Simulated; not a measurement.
# RuMo, PBE with spin-orbit coupling: a self-consistent calculation at fixed positions

Program: an electronic-structure code (development build), plane waves with its own PAW datasets. The cell is a crystal's, with a point defect. It was generated, and needn't be a real material.

## Input

Lengths are in Å, energies in eV and positions fractional. Keys for the starting density, mixing and convergence are left out.

```yaml
crystal:
  lattice:
    - [3.160442, -0.006811, -0.012473]
    - [-0.006811, 3.165357, 0.021433]
    - [-0.012473, 0.021433, 3.171222]
  atoms:
    - { symbol: Ru, position: [0.493697, 0.513514, 0.50382], spin: 2, spin_axis: [-0.00393, 0.00676, 0.99997] }
    - { symbol: Mo, position: [0.006355, 0.98919, 0.004608], spin: 2, spin_axis: [-0.00393, 0.00676, 0.99997] }
kpoints:
  mp_grid: { grid: [6, 6, 6], shift: [0.0, 0.5, 0.5] }
magnetization:
  noncollinear: true
  spin_orbit: true
scf:
  occupations: { method: fermi_dirac, width: 0.0187 }
hamiltonian:
  pseudopotentials: { kind: paw_fr }
  xc: pbe
basis:
  ecutwfc: 420
```

## Result

- Free energy: -10836.7140 eV per cell, -5418.3570 eV per atom (its zero depends on the PAW datasets)
- Energy extrapolated to zero smearing: -10836.7121 eV per cell
- Valence electrons: 30
- k-points at the start of the run: 216
- Spin: spinor wavefunctions
- Total spin moment of the cell: about (-0.7, 0.2, 0.5) μB

Electrons near each atom are the smooth valence density's integral over a sphere (radii in Å: Ru 1.40, Mo 1.40). The spheres may overlap, only waves up to 11 Å⁻¹ are summed, and the values aren't ionic charges. The spin moments are the program's own, under a smooth weight round each atom that overlaps its neighbours', so an atom can show some of a neighbour's spin and they needn't add up to the total.

| Atom | Electrons | Spin moment (x, y, z), μB |
|---|---|---|
| Ru 1 | 15.21 | -0.36, 0.11, 0.25 |
| Mo 2 | 12.63 | -0.23, 0.07, 0.15 |

Long-wave Fourier components of the smooth valence density, as its integral over the cell times exp(-iG·r), in electrons:

| h k l | d, Å | Re | Im |
|---|---|---|---|
| 0 0 1 | 3.171 | -2.00 | 0.01 |
| 0 1 0 | 3.165 | -1.98 | 1.44 |
| 1 0 0 | 3.160 | -2.00 | -0.74 |
| 0 1 1 | 2.255 | 12.1 | -0.54 |
| 1 0 -1 | 2.247 | 12.1 | 0.38 |
| 1 -1 0 | 2.241 | 12.0 | 0.29 |
| 1 1 0 | 2.232 | 12.0 | -0.16 |
| 1 0 1 | 2.230 | 12.0 | -0.25 |
| 0 1 -1 | 2.225 | 11.9 | 0.09 |
| 1 -1 -1 | 1.843 | -1.20 | -1.02 |
| 1 1 1 | 1.828 | -1.21 | 0.33 |
| 1 1 -1 | 1.822 | -1.22 | 0.31 |
| 1 -1 1 | 1.817 | -1.22 | -0.97 |
| 0 0 2 | 1.585 | 6.13 | -0.32 |

This state isn't known to be the ground state.
